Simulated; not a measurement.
# Sr2O6NH3, a composed functional: a self-consistent calculation at fixed positions

Program: an electronic-structure code (development build), plane waves with its own PAW datasets. The cell is strained, with displaced atoms. It was generated, and needn't be a real material.

## Input

Lengths are in Å, energies in eV and positions fractional. Keys for the starting density, mixing and convergence are left out.

```yaml
crystal:
  lattice:
    - [3.280373, 5.716538, -0.184757]
    - [-3.271767, 5.71157, -0.152237]
    - [-0.017524, -0.104843, 3.520157]
  atoms:
    - { symbol: Sr, position: [0.660883, 0.669119, 0.999012] }
    - { symbol: Sr, position: [0.331879, 0.33037, 0.995844] }
    - { symbol: O, position: [0.99266, 0.196109, 0.00219] }
    - { symbol: O, position: [0.189236, 0.811412, 0.014599] }
    - { symbol: O, position: [0.81351, 0.008091, 0.004235] }
    - { symbol: "N", position: [0.999116, 0.002571, 0.011796] }
    - { symbol: O, position: [0.459074, 0.002473, 0.49042] }
    - { symbol: O, position: [0.000351, 0.538704, 0.497463] }
    - { symbol: O, position: [0.540566, 0.461004, 0.49768] }
    - { symbol: H, position: [0.30281, 0.004492, 0.497904] }
    - { symbol: H, position: [0.99683, 0.695933, 0.500224] }
    - { symbol: H, position: [0.697558, 0.29351, 0.492041] }
kpoints:
  mp_grid: { grid: [3, 3, 5], shift: [0.0, 0.5, 0.5] }
magnetization:
  spin_polarized: false
scf:
  occupations: { method: fermi_dirac }
  lower_state_search: "off"
hamiltonian:
  pseudopotentials: { kind: paw }
  xc: { exchange: rpbe, correlation: pbe }
basis:
  ecutwfc: 420
```

## Result

- Free energy: -10953.8550 eV per cell, -912.8212 eV per atom (its zero depends on the PAW datasets)
- Energy extrapolated to zero smearing: -10953.8550 eV per cell
- Valence electrons: 64
- k-points at the start of the run: 23
- Spin: not polarised

Electrons near each atom are the smooth valence density's integral over a sphere (radii in Å: Sr 1.40, O 0.95, N 1.02, H 0.66). The spheres may overlap, only waves up to 11 Å⁻¹ are summed, and the values aren't ionic charges.

| Atom | Electrons |
|---|---|
| Sr 1 | 8.08 |
| Sr 2 | 8.08 |
| O 3 | 6.01 |
| O 4 | 6.01 |
| O 5 | 6.12 |
| N 6 | 6.96 |
| O 7 | 5.81 |
| O 8 | 5.80 |
| O 9 | 5.77 |
| H 10 | 0.94 |
| H 11 | 0.95 |
| H 12 | 0.86 |

Long-wave Fourier components of the smooth valence density, as its integral over the cell times exp(-iG·r), in electrons:

| h k l | d, Å | Re | Im |
|---|---|---|---|
| 1 1 0 | 5.707 | 1.27 | -0.41 |
| 1 0 0 | 5.685 | 0.95 | 0.05 |
| 0 1 0 | 5.679 | 1.03 | -0.60 |
| 0 0 1 | 3.515 | 12.1 | -1.20 |
| 2 1 0 | 3.292 | 8.08 | 1.62 |
| 1 2 0 | 3.288 | 8.02 | -0.48 |
| 1 -1 0 | 3.276 | 7.05 | -0.33 |
| 1 1 -1 | 3.075 | 10.6 | 0.24 |
| 1 0 -1 | 3.042 | 10.4 | 0.40 |
| 0 1 -1 | 3.018 | 9.78 | 0.45 |
| 0 1 1 | 2.962 | 10.4 | -0.98 |
| 1 0 1 | 2.940 | 9.75 | -0.17 |
| 1 1 1 | 2.917 | 10.2 | -0.80 |
| 2 2 0 | 2.853 | 8.86 | 0.00 |

This state isn't known to be the ground state.
